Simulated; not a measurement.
# In2Br6, r2SCAN: a self-consistent calculation at fixed positions

Program: an electronic-structure code (development build), plane waves with its own PAW datasets. The cell is strained, with displaced atoms. It was generated, and needn't be a real material.

## Input

Lengths are in Å, energies in eV and positions fractional. Keys for the starting density, mixing and convergence are left out.

```yaml
crystal:
  lattice:
    - [6.758043, 0.12077, 0.075901]
    - [3.273253, -5.841566, -0.121499]
    - [2.123158, -0.132596, -6.314349]
  atoms:
    - { symbol: In, position: [0.182932, 0.661571, 0.982571] }
    - { symbol: In, position: [0.841313, 0.336062, 0.999525] }
    - { symbol: Br, position: [0.225333, 0.008668, 0.766478] }
    - { symbol: Br, position: [0.770702, 0.002389, 0.246196] }
    - { symbol: Br, position: [0.93223, 0.649759, 0.751098] }
    - { symbol: Br, position: [0.418872, 0.654656, 0.240136] }
    - { symbol: Br, position: [0.076942, 0.347048, 0.25771] }
    - { symbol: Br, position: [0.58273, 0.326234, 0.753408] }
kpoints:
  mp_grid: { grid: [3, 3, 3], shift: [0.0, 0.0, 0.5] }
magnetization:
  spin_polarized: false
scf:
  occupations: { method: fermi_dirac, width: 0.0234 }
  lower_state_search: "off"
hamiltonian:
  pseudopotentials: { kind: paw }
  xc: r2scan
basis:
  ecutwfc: 500
```

## Result

- Free energy: -27988.7407 eV per cell, -3498.5926 eV per atom (its zero depends on the PAW datasets)
- Energy extrapolated to zero smearing: -27988.7407 eV per cell
- Valence electrons: 68
- k-points at the start of the run: 14
- Spin: not polarised

Electrons near each atom are the smooth valence density's integral over a sphere (radii in Å: In 1.40, Br 1.40). The spheres may overlap, only waves up to 11 Å⁻¹ are summed, and the values aren't ionic charges.

| Atom | Electrons |
|---|---|
| In 1 | 11.28 |
| In 2 | 11.27 |
| Br 3 | 6.12 |
| Br 4 | 6.07 |
| Br 5 | 6.11 |
| Br 6 | 6.08 |
| Br 7 | 6.08 |
| Br 8 | 6.06 |

Long-wave Fourier components of the smooth valence density, as the integral over the cell of the density times exp(-iG·r), in electrons:

| h k l | d, Å | Re | Im |
|---|---|---|---|
| 0 0 1 | 6.331 | 23.0 | 1.12 |
| 0 1 0 | 5.893 | -12.2 | -0.92 |
| 1 0 0 | 5.765 | 12.0 | -0.97 |
| 1 1 0 | 5.524 | 11.8 | -0.03 |
| 1 1 1 | 4.934 | 9.95 | -0.84 |
| 1 0 1 | 4.923 | 10.6 | -0.34 |
| 0 1 1 | 4.433 | -9.68 | -0.02 |
| 0 1 -1 | 4.203 | -8.88 | 0.43 |
| 1 0 -1 | 3.812 | 6.68 | -1.51 |
| 1 1 -1 | 3.667 | 9.58 | -1.15 |
| 1 -1 0 | 3.430 | -16.3 | 1.47 |
| 2 1 1 | 3.307 | 16.9 | -1.50 |
| 1 2 0 | 3.278 | -14.6 | 0.89 |
| 2 1 0 | 3.212 | -3.40 | -2.25 |

This state isn't known to be the ground state.
